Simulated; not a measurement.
# Pt4Y2, r2SCAN: a self-consistent calculation at fixed positions

Program: an electronic-structure code (development build), plane waves with its own PAW datasets. The cell is strained, with displaced atoms. It was generated, and needn't be a real material.

## Input

Lengths are in Å, energies in eV and positions fractional. Keys for the starting density, mixing and convergence are left out.

```yaml
crystal:
  lattice:
    - [0.185295, 3.561778, 3.721815]
    - [3.983382, 0.037505, 3.869605]
    - [4.123047, 3.849233, -0.10216]
  atoms:
    - { symbol: Pt, position: [0.609504, 0.613994, 0.618663] }
    - { symbol: Pt, position: [0.114657, 0.633431, 0.6125] }
    - { symbol: Pt, position: [0.631472, 0.619146, 0.109033] }
    - { symbol: Pt, position: [0.623701, 0.118316, 0.651521] }
    - { symbol: "Y", position: [0.977426, 0.997735, 0.977502] }
    - { symbol: "Y", position: [0.261648, 0.23639, 0.274647] }
kpoints:
  mp_grid: { grid: [4, 4, 4], shift: [0.5, 0.0, 0.5] }
magnetization:
  spin_polarized: false
scf:
  occupations: { method: gaussian, width: 0.0635 }
  lower_state_search: "off"
hamiltonian:
  pseudopotentials: { kind: paw }
  xc: r2scan
basis:
  ecutwfc: 500
```

## Result

- Free energy: -57872.6605 eV per cell, -9645.4434 eV per atom (its zero depends on the PAW datasets)
- Energy extrapolated to zero smearing: -57872.6565 eV per cell
- Valence electrons: 94
- k-points at the start of the run: 32
- Spin: not polarised

Electrons near each atom are the smooth valence density's integral over a sphere (radii in Å: Pt 1.40, Y 1.40). The spheres may overlap, only waves up to 11 Å⁻¹ are summed, and the values aren't ionic charges.

| Atom | Electrons |
|---|---|
| Pt 1 | 17.22 |
| Pt 2 | 17.27 |
| Pt 3 | 17.11 |
| Pt 4 | 17.24 |
| Y 5 | 8.92 |
| Y 6 | 8.88 |

Long-wave Fourier components of the smooth valence density, as its integral over the cell times exp(-iG·r), in electrons:

| h k l | d, Å | Re | Im |
|---|---|---|---|
| 0 0 1 | 4.626 | -12.4 | 15.3 |
| 1 1 1 | 4.453 | -13.3 | -9.22 |
| 0 1 0 | 4.403 | -12.0 | 12.6 |
| 1 0 0 | 4.174 | -12.9 | 13.4 |
| 0 1 1 | 3.949 | 1.58 | 1.40 |
| 1 1 0 | 3.840 | 1.25 | 1.10 |
| 1 0 1 | 3.671 | -2.96 | 3.39 |
| 1 1 2 | 2.811 | 8.78 | -4.98 |
| 1 2 1 | 2.775 | 9.44 | 0.95 |
| 0 1 -1 | 2.747 | 9.21 | -1.97 |
| 1 0 -1 | 2.731 | 9.04 | 4.21 |
| 1 -1 0 | 2.581 | 8.36 | -1.35 |
| 2 1 1 | 2.569 | 8.34 | -3.80 |
| 0 1 2 | 2.425 | 12.1 | 21.8 |

This state isn't known to be the ground state.
